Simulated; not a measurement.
# ClSe, a composed functional: a self-consistent calculation at fixed positions

Program: an electronic-structure code (development build), plane waves with its own PAW datasets. The cell is a known structure type with other elements put in, at an estimated volume. It was generated, and needn't be a real material.

## Input

Lengths are in Å, energies in eV and positions fractional. Keys for the starting density, mixing and convergence are left out.

```yaml
crystal:
  lattice:
    - [0.0, 2.948858, 2.948858]
    - [2.948858, 0.0, 2.948858]
    - [2.948858, 2.948858, 0.0]
  atoms:
    - { symbol: Cl, position: [0.0, 0.0, 0.0] }
    - { symbol: Se, position: [0.25, 0.25, 0.25] }
kpoints:
  mp_grid: { grid: [5, 5, 5], shift: [0.0, 0.0, 0.0] }
magnetization:
  spin_polarized: false
scf:
  occupations: { method: fermi_dirac }
  lower_state_search: "off"
hamiltonian:
  pseudopotentials: { kind: paw }
  xc: { exchange: { rpw86: 0.43, b88: 0.57 }, correlation: pbesol }
basis:
  ecutwfc: 420
```

## Result

- Free energy: -6585.3946 eV per cell, -3292.6973 eV per atom (its zero depends on the PAW datasets)
- Energy extrapolated to zero smearing: -6585.3622 eV per cell
- Valence electrons: 23
- k-points at the start of the run: 10
- Spin: not polarised

Electrons near each atom are the smooth valence density's integral over a sphere (radii in Å: Cl 1.28, Se 1.40). The spheres may overlap, only waves up to 11 Å⁻¹ are summed, and the values aren't ionic charges.

| Atom | Electrons |
|---|---|
| Cl 1 | 6.15 |
| Se 2 | 14.75 |

Long-wave Fourier components of the smooth valence density, as the integral over the cell of the density times exp(-iG·r), in electrons:

| h k l | d, Å | Re | Im |
|---|---|---|---|
| 0 0 1 | 3.405 | 4.00 | -11.6 |
| 0 1 0 | 3.405 | 4.00 | -11.6 |
| 1 0 0 | 3.405 | 4.00 | -11.6 |
| 1 1 1 | 3.405 | 4.00 | 11.6 |
| 0 1 1 | 2.949 | -7.35 | 0.00 |
| 1 0 1 | 2.949 | -7.35 | 0.00 |
| 1 1 0 | 2.949 | -7.35 | 0.00 |
| 0 1 -1 | 2.085 | 9.72 | 0.00 |
| 1 0 -1 | 2.085 | 9.72 | 0.00 |
| 1 1 2 | 2.085 | 9.72 | 0.00 |
| 1 2 1 | 2.085 | 9.72 | 0.00 |
| 1 -1 0 | 2.085 | 9.72 | 0.00 |
| 2 1 1 | 2.085 | 9.72 | 0.00 |
| 0 1 2 | 1.778 | 0.86 | 6.91 |

This state isn't known to be the ground state.
